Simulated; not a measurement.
# OLi, a composed functional: a self-consistent calculation at fixed positions

Program: an electronic-structure code (development build), plane waves with its own PAW datasets. The system is an isolated atom, molecule or cluster in a periodic box.

## Input

Lengths are in Å, energies in eV and positions fractional. Keys for the starting density, mixing and convergence are left out.

```yaml
crystal:
  lattice:
    - [13.001064, 0.0, 0.0]
    - [0.0, 11.419272, 0.0]
    - [0.0, 0.0, 11.833309]
  atoms:
    - { symbol: O, position: [0.258703, 0.939908, 0.172337] }
    - { symbol: Li, position: [0.421181, 0.950755, 0.156535] }
kpoints:
  mp_grid: { grid: [1, 1, 1], shift: [0.0, 0.0, 0.0] }
magnetization:
  spin_polarized: false
scf:
  occupations: { method: fermi_dirac }
  lower_state_search: "off"
hamiltonian:
  pseudopotentials: { kind: paw }
  xc: { exchange: { b88: 0.18, pbe: 0.82 }, correlation: pbe }
basis:
  ecutwfc: 420
```

## Result

- Free energy: -768.1290 eV per cell, -384.0645 eV per atom (its zero depends on the PAW datasets)
- Energy extrapolated to zero smearing: -768.0066 eV per cell
- Valence electrons: 9
- k-points at the start of the run: 1
- Spin: not polarised

Electrons near each atom are the smooth valence density's integral over a sphere (radii in Å: O 0.95, Li 1.40). The spheres may overlap, only waves up to 11 Å⁻¹ are summed, and the values aren't ionic charges.

| Atom | Electrons |
|---|---|
| O 1 | 5.28 |
| Li 2 | 2.32 |

Long-wave Fourier components of the smooth valence density, as its integral over the cell times exp(-iG·r), in electrons:

| h k l | d, Å | Re | Im |
|---|---|---|---|
| 1 0 0 | 13.001 | -2.32 | -7.67 |
| 0 0 1 | 11.833 | 4.29 | -7.61 |
| 0 1 0 | 11.419 | 8.16 | 3.08 |
| 1 0 1 | 8.751 | -7.75 | -1.67 |
| 1 0 -1 | 8.751 | 5.30 | -5.50 |
| 1 1 0 | 8.580 | 0.52 | -7.65 |
| 1 -1 0 | 8.580 | -4.82 | -6.21 |
| 0 1 1 | 8.217 | 6.51 | -5.45 |
| 0 1 -1 | 8.217 | 1.29 | 8.37 |
| 1 1 1 | 6.946 | -6.39 | -4.12 |
| 1 1 -1 | 6.946 | 6.60 | -3.13 |
| 1 -1 1 | 6.946 | -7.68 | 1.18 |
| 1 -1 -1 | 6.946 | 2.92 | -6.92 |
| 2 0 0 | 6.500 | -4.97 | 2.58 |

This state isn't known to be the ground state.
